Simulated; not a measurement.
# Hf4Ga4, HSE06: a self-consistent calculation at fixed positions

Program: an electronic-structure code (development build), plane waves with its own PAW datasets. The cell is a known structure type with other elements put in, at an estimated volume. It was generated, and needn't be a real material.

## Input

Lengths are in Å, energies in eV and positions fractional. Keys for the starting density, mixing and convergence are left out.

```yaml
crystal:
  lattice:
    - [-3.175453, 3.175453, 3.858264]
    - [3.175453, -3.175453, 3.858264]
    - [3.175453, 3.175453, -3.858264]
  atoms:
    - { symbol: Hf, position: [0.19, 0.19, 0.0] }
    - { symbol: Hf, position: [0.81, 0.81, 0.0] }
    - { symbol: Hf, position: [0.75, 0.25, 0.5] }
    - { symbol: Hf, position: [0.25, 0.75, 0.5] }
    - { symbol: Ga, position: [0.3, 0.3, 0.6] }
    - { symbol: Ga, position: [0.3, 0.7, 0.0] }
    - { symbol: Ga, position: [0.7, 0.7, 0.4] }
    - { symbol: Ga, position: [0.7, 0.3, 0.0] }
kpoints:
  mp_grid: { grid: [2, 2, 3], shift: [0, 0, 0] }
magnetization:
  spin_polarized: false
scf:
  occupations: { method: fermi_dirac, width: 0.0151 }
hamiltonian:
  pseudopotentials: { kind: paw }
  xc: hse06
basis:
  ecutwfc: 420
```

## Result

The hybrid ran on the mesh above. Its free energy and density were then corrected to a 4×4×4 mesh, by adding the change that a PBE run showed between the two meshes.

- Free energy: -78023.0145 eV per cell, -9752.8768 eV per atom (its zero depends on the PAW datasets)
- Valence electrons: 156
- k-points at the start of the run: 6
- Spin: not polarised

Electrons near each atom are the smooth valence density's integral over a sphere (radii in Å: Hf 1.40, Ga 1.40). The spheres may overlap, only waves up to 11 Å⁻¹ are summed, and the values aren't ionic charges.

| Atom | Electrons |
|---|---|
| Hf 1 | 23.89 |
| Hf 2 | 23.89 |
| Hf 3 | 23.80 |
| Hf 4 | 23.80 |
| Ga 5 | 12.23 |
| Ga 6 | 12.23 |
| Ga 7 | 12.23 |
| Ga 8 | 12.23 |

Long-wave Fourier components of the smooth valence density, as its integral over the cell times exp(-iG·r), in electrons:

| h k l | d, Å | Re | Im |
|---|---|---|---|
| 0 1 0 | 4.904 | 2.38 | 0.00 |
| 0 1 -1 | 4.904 | 2.38 | 0.00 |
| 1 0 0 | 4.904 | 2.38 | 0.00 |
| 1 0 -1 | 4.904 | 2.38 | 0.00 |
| 0 0 1 | 4.491 | 4.28 | 0.00 |
| 1 -1 0 | 4.491 | 4.29 | 0.00 |
| 1 1 -1 | 3.858 | -28.0 | 0.00 |
| 1 -1 1 | 3.175 | 41.3 | 0.00 |
| 1 -1 -1 | 3.175 | 41.3 | 0.00 |
| 1 1 0 | 2.926 | 12.7 | 0.00 |
| 0 2 -1 | 2.926 | 12.7 | 0.00 |
| 1 1 -2 | 2.926 | 12.7 | 0.00 |
| 2 0 -1 | 2.926 | 12.7 | 0.00 |
| 1 0 1 | 2.665 | 20.2 | 0.00 |

This state isn't known to be the ground state.
